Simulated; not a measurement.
# Sn6Yb2, a composed functional: a self-consistent calculation at fixed positions

Program: an electronic-structure code (development build), plane waves with its own PAW datasets. The cell is a known structure type with other elements put in, at an estimated volume. It was generated, and needn't be a real material.

## Input

Lengths are in Å, energies in eV and positions fractional. Keys for the starting density, mixing and convergence are left out.

```yaml
crystal:
  lattice:
    - [-4.339808, 0.0, 0.0]
    - [0.0, -4.388336, 0.0]
    - [0.0, 2.194168, 10.983048]
  atoms:
    - { symbol: Sn, position: [0.5, 0.905, 0.81] }
    - { symbol: Sn, position: [0.0, 0.265, 0.53] }
    - { symbol: Yb, position: [0.5, 0.775, 0.55] }
    - { symbol: Sn, position: [0.5, 0.155, 0.31] }
    - { symbol: Yb, position: [0.0, 0.0, 0.0] }
    - { symbol: Sn, position: [0.0, 0.632, 0.264] }
    - { symbol: Sn, position: [0.5, 0.54, 0.08] }
    - { symbol: Sn, position: [0.0, 0.394, 0.788] }
kpoints:
  mp_grid: { grid: [4, 4, 2], shift: [0.5, 0.0, 0.5] }
magnetization:
  spin_polarized: false
scf:
  occupations: { method: methfessel_paxton, width: 0.0742 }
  lower_state_search: "off"
hamiltonian:
  pseudopotentials: { kind: paw }
  xc:
    exchange: { pbe: { weight: 1.0, kappa: 0.813, mu: 0.2151 } }
    correlation: pbesol
basis:
  ecutwfc: 420
```

## Result

- Free energy: -63788.6279 eV per cell, -7973.5785 eV per atom (its zero depends on the PAW datasets)
- Energy extrapolated to zero smearing: -63788.6274 eV per cell
- Valence electrons: 132
- k-points at the start of the run: 8
- Spin: not polarised

Electrons near each atom are the smooth valence density's integral over a sphere (radii in Å: Sn 1.40, Yb 1.40). The spheres may overlap, only waves up to 11 Å⁻¹ are summed, and the values aren't ionic charges.

| Atom | Electrons |
|---|---|
| Sn 1 | 12.37 |
| Sn 2 | 12.38 |
| Yb 3 | 22.11 |
| Sn 4 | 12.21 |
| Yb 5 | 22.12 |
| Sn 6 | 12.25 |
| Sn 7 | 12.29 |
| Sn 8 | 12.28 |

Long-wave Fourier components of the smooth valence density, as its integral over the cell times exp(-iG·r), in electrons:

| h k l | d, Å | Re | Im |
|---|---|---|---|
| 0 0 1 | 10.983 | 1.70 | 2.95 |
| 0 0 2 | 5.492 | 16.3 | -3.11 |
| 1 0 0 | 4.340 | 0.05 | 0.00 |
| 0 1 0 | 4.303 | 10.7 | 9.90 |
| 0 1 -1 | 4.303 | 10.7 | -9.89 |
| 1 0 1 | 4.036 | 19.7 | 0.61 |
| 1 0 -1 | 4.036 | 19.7 | -0.61 |
| 0 1 1 | 3.764 | 5.85 | 3.95 |
| 0 1 -2 | 3.764 | 5.83 | -3.95 |
| 0 0 3 | 3.661 | -3.70 | 12.5 |
| 1 0 2 | 3.405 | 3.19 | 8.06 |
| 1 0 -2 | 3.405 | 3.19 | -8.06 |
| 0 1 2 | 3.105 | 28.0 | 16.4 |
| 0 1 -3 | 3.105 | 28.0 | -16.4 |

This state isn't known to be the ground state.
